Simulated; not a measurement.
# B3S4Cs2, a composed functional: a self-consistent calculation at fixed positions

Program: an electronic-structure code (development build), plane waves with its own PAW datasets. The cell is a known structure type with other elements put in, at an estimated volume. It was generated, and needn't be a real material.

## Input

Lengths are in Å, energies in eV and positions fractional. Keys for the starting density, mixing and convergence are left out.

```yaml
crystal:
  lattice:
    - [-5.283359, 0.0, 3.108716]
    - [5.283359, 0.0, 3.108716]
    - [0.0, 6.616361, 3.108716]
  atoms:
    - { symbol: B, position: [0.0, 0.0, 0.0] }
    - { symbol: S, position: [0.719, 0.049, 0.232] }
    - { symbol: S, position: [0.281, 0.951, 0.768] }
    - { symbol: S, position: [0.951, 0.281, 0.768] }
    - { symbol: S, position: [0.049, 0.719, 0.232] }
    - { symbol: B, position: [0.0, 0.5, 0.0] }
    - { symbol: B, position: [0.5, 0.0, 0.0] }
    - { symbol: Cs, position: [0.658, 0.658, 0.684] }
    - { symbol: Cs, position: [0.342, 0.342, 0.316] }
kpoints:
  mp_grid: { grid: [4, 4, 3], shift: [0.0, 0.0, 0.0] }
magnetization:
  spin_polarized: false
scf:
  occupations: { method: tetrahedron }
  lower_state_search: "off"
hamiltonian:
  pseudopotentials: { kind: paw }
  xc: { exchange: r2scan, correlation: pbesol }
basis:
  ecutwfc: 500
```

## Result

- Free energy: -15492.1995 eV per cell, -1721.3555 eV per atom (its zero depends on the PAW datasets)
- Valence electrons: 51
- k-points at the start of the run: 17
- Spin: not polarised

Electrons near each atom are the smooth valence density's integral over a sphere (radii in Å: B 1.15, S 1.32, Cs 1.40). The spheres may overlap, only waves up to 11 Å⁻¹ are summed, and the values aren't ionic charges.

| Atom | Electrons |
|---|---|
| B 1 | 2.17 |
| S 2 | 5.20 |
| S 3 | 5.20 |
| S 4 | 5.20 |
| S 5 | 5.20 |
| B 6 | 2.16 |
| B 7 | 2.16 |
| Cs 8 | 6.71 |
| Cs 9 | 6.71 |

Long-wave Fourier components of the smooth valence density, as its integral over the cell times exp(-iG·r), in electrons:

| h k l | d, Å | Re | Im |
|---|---|---|---|
| 0 0 1 | 6.616 | 4.05 | 0.00 |
| 1 -1 0 | 5.283 | 0.78 | 0.00 |
| 0 1 0 | 4.967 | 2.69 | 0.00 |
| 0 1 1 | 4.967 | 2.69 | 0.00 |
| 1 0 0 | 4.967 | 2.69 | 0.00 |
| 1 0 1 | 4.967 | 2.69 | 0.00 |
| 1 -1 1 | 4.129 | -6.53 | 0.00 |
| 1 -1 -1 | 4.129 | -6.53 | 0.00 |
| 0 1 2 | 3.406 | 5.09 | 0.00 |
| 0 1 -1 | 3.406 | 5.09 | 0.00 |
| 1 0 2 | 3.406 | 5.09 | 0.00 |
| 1 0 -1 | 3.406 | 5.09 | 0.00 |
| 0 0 2 | 3.308 | -12.6 | 0.00 |
| 1 1 1 | 3.109 | 16.1 | 0.00 |

This state isn't known to be the ground state.
